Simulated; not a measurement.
# YPd2Sn, a composed functional: a self-consistent calculation at fixed positions

Program: an electronic-structure code (development build), plane waves with its own PAW datasets. The cell is strained, with displaced atoms. It was generated, and needn't be a real material.

## Input

Lengths are in Å, energies in eV and positions fractional. Keys for the starting density, mixing and convergence are left out.

```yaml
crystal:
  lattice:
    - [0.050599, 3.220496, 3.186947]
    - [3.469478, 0.025346, 3.2122]
    - [3.501983, 3.278252, -0.007158]
  atoms:
    - { symbol: "Y", position: [0.54455, 0.481538, 0.498957] }
    - { symbol: Pd, position: [0.307686, 0.15676, 0.262706], spin: 1.0 }
    - { symbol: Pd, position: [0.814369, 0.642073, 0.721851], spin: -1.0 }
    - { symbol: Sn, position: [0.96819, 0.049654, 0.023568] }
kpoints:
  mp_grid: { grid: [5, 5, 5], shift: [0, 0, 0] }
magnetization:
  spin_polarized: true
scf:
  occupations: { method: fermi_dirac, width: 0.0114 }
hamiltonian:
  pseudopotentials: { kind: paw }
  xc:
    exchange: pbe
    correlation: pbe
    exx: [{ coeff: 0.237, omega: 0.434 }, { coeff: 0.119 }]
basis:
  ecutwfc: 420
```

## Result

- Free energy: -23830.1410 eV per cell, -5957.5352 eV per atom (its zero depends on the PAW datasets)
- Energy extrapolated to zero smearing: -23830.1409 eV per cell
- Valence electrons: 61
- k-points at the start of the run: 63
- Spin: collinear, with every site's spin moment under 0.01 μB

Electrons near each atom are the smooth valence density's integral over a sphere (radii in Å: Y 1.40, Pd 1.40, Sn 1.40). The spheres may overlap, only waves up to 11 Å⁻¹ are summed, and the values aren't ionic charges.

| Atom | Electrons |
|---|---|
| Y 1 | 9.15 |
| Pd 2 | 17.61 |
| Pd 3 | 17.75 |
| Sn 4 | 12.72 |

Long-wave Fourier components of the smooth valence density, as the integral over the cell of the density times exp(-iG·r), in electrons:

| h k l | d, Å | Re | Im |
|---|---|---|---|
| 0 0 1 | 3.841 | -0.51 | -1.65 |
| 1 1 1 | 3.828 | 6.87 | -0.20 |
| 0 1 0 | 3.793 | 1.63 | -4.49 |
| 1 0 0 | 3.753 | 3.68 | 3.50 |
| 0 1 1 | 3.460 | -5.50 | -19.5 |
| 1 0 1 | 3.236 | -9.11 | 7.06 |
| 1 1 0 | 3.203 | -9.72 | -7.98 |
| 1 1 2 | 2.393 | 26.7 | 3.01 |
| 1 2 1 | 2.357 | 19.8 | 10.9 |
| 1 0 -1 | 2.344 | 26.0 | -6.54 |
| 1 -1 0 | 2.334 | 18.4 | -13.9 |
| 0 1 -1 | 2.288 | 24.5 | 9.21 |
| 2 1 1 | 2.265 | 26.6 | -3.36 |
| 1 2 2 | 2.073 | -1.74 | -7.72 |

This state isn't known to be the ground state.
